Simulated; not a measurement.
# Cd2Cr4O8, PBE: a self-consistent calculation at fixed positions

Program: an electronic-structure code (development build), plane waves with its own PAW datasets. The cell is a known structure type with other elements put in, at an estimated volume. It was generated, and needn't be a real material.

## Input

Lengths are in Å, energies in eV and positions fractional. Keys for the starting density, mixing and convergence are left out.

```yaml
crystal:
  lattice:
    - [0.0, 4.30465877, 4.30465877]
    - [4.30465877, 0.0, 4.30465877]
    - [4.30465877, 4.30465877, 0.0]
  atoms:
    - { symbol: Cd, position: [0.125, 0.125, 0.125] }
    - { symbol: Cd, position: [0.875, 0.875, 0.875] }
    - { symbol: Cr, position: [0.5, 0.5, 0.5], spin: 3.0 }
    - { symbol: Cr, position: [0.0, 0.5, 0.5], spin: -3.0 }
    - { symbol: Cr, position: [0.5, 0.5, 0.0], spin: 3.0 }
    - { symbol: Cr, position: [0.5, 0.0, 0.5], spin: -3.0 }
    - { symbol: O, position: [0.2615, 0.2615, 0.2615] }
    - { symbol: O, position: [0.2845, 0.7385, 0.7385] }
    - { symbol: O, position: [0.2615, 0.2615, 0.7155] }
    - { symbol: O, position: [0.7385, 0.2845, 0.7385] }
    - { symbol: O, position: [0.7155, 0.2615, 0.2615] }
    - { symbol: O, position: [0.7385, 0.7385, 0.7385] }
    - { symbol: O, position: [0.2615, 0.7155, 0.2615] }
    - { symbol: O, position: [0.7385, 0.7385, 0.2845] }
kpoints:
  mp_grid: { grid: [4, 4, 4], shift: [0.0, 0.0, 0.0] }
magnetization:
  spin_polarized: true
scf:
  occupations: { method: fermi_dirac }
hamiltonian:
  pseudopotentials: { kind: paw }
  xc: pbe
basis:
  ecutwfc: 420
```

## Result

- Free energy: -34562.5750 eV per cell, -2468.7554 eV per atom (its zero depends on the PAW datasets)
- Energy extrapolated to zero smearing: -34562.5747 eV per cell
- Valence electrons: 144
- k-points at the start of the run: 18
- Spin: collinear
- Total spin moment of the cell: about 0.0 μB

Electrons near each atom are the smooth valence density's integral over a sphere (radii in Å: Cd 1.40, Cr 1.40, O 0.95). The spheres may overlap, only waves up to 11 Å⁻¹ are summed, and the values aren't ionic charges. The spin moments are the program's own, from other spheres that don't overlap.

| Atom | Electrons | Spin moment, μB |
|---|---|---|
| Cd 1 | 19.23 | 0.00 |
| Cd 2 | 19.23 | 0.00 |
| Cr 3 | 13.68 | 2.43 |
| Cr 4 | 13.68 | -2.43 |
| Cr 5 | 13.68 | 2.43 |
| Cr 6 | 13.68 | -2.43 |
| O 7 | 5.72 | 0.00 |
| O 8 | 5.72 | 0.00 |
| O 9 | 5.72 | 0.00 |
| O 10 | 5.72 | 0.00 |
| O 11 | 5.72 | 0.00 |
| O 12 | 5.72 | 0.00 |
| O 13 | 5.72 | 0.00 |
| O 14 | 5.72 | 0.00 |

Long-wave Fourier components of the smooth valence density, as its integral over the cell times exp(-iG·r), in electrons:

| h k l | d, Å | Re | Im |
|---|---|---|---|
| 0 0 1 | 4.971 | -4.19 | 0.00 |
| 0 1 0 | 4.971 | -4.19 | 0.00 |
| 1 0 0 | 4.971 | -4.19 | 0.00 |
| 1 1 1 | 4.971 | 4.19 | 0.00 |
| 0 1 -1 | 3.044 | 27.9 | 0.00 |
| 1 0 -1 | 3.044 | 27.9 | 0.00 |
| 1 1 2 | 3.044 | -27.9 | 0.00 |
| 1 2 1 | 3.044 | -27.9 | 0.00 |
| 1 -1 0 | 3.044 | 27.9 | 0.00 |
| 2 1 1 | 3.044 | -27.9 | 0.00 |
| 0 1 2 | 2.596 | -32.8 | 0.00 |
| 0 2 1 | 2.596 | -32.8 | 0.00 |
| 1 0 2 | 2.596 | -32.8 | 0.00 |
| 1 1 -1 | 2.596 | 32.8 | 0.00 |

This state isn't known to be the ground state.
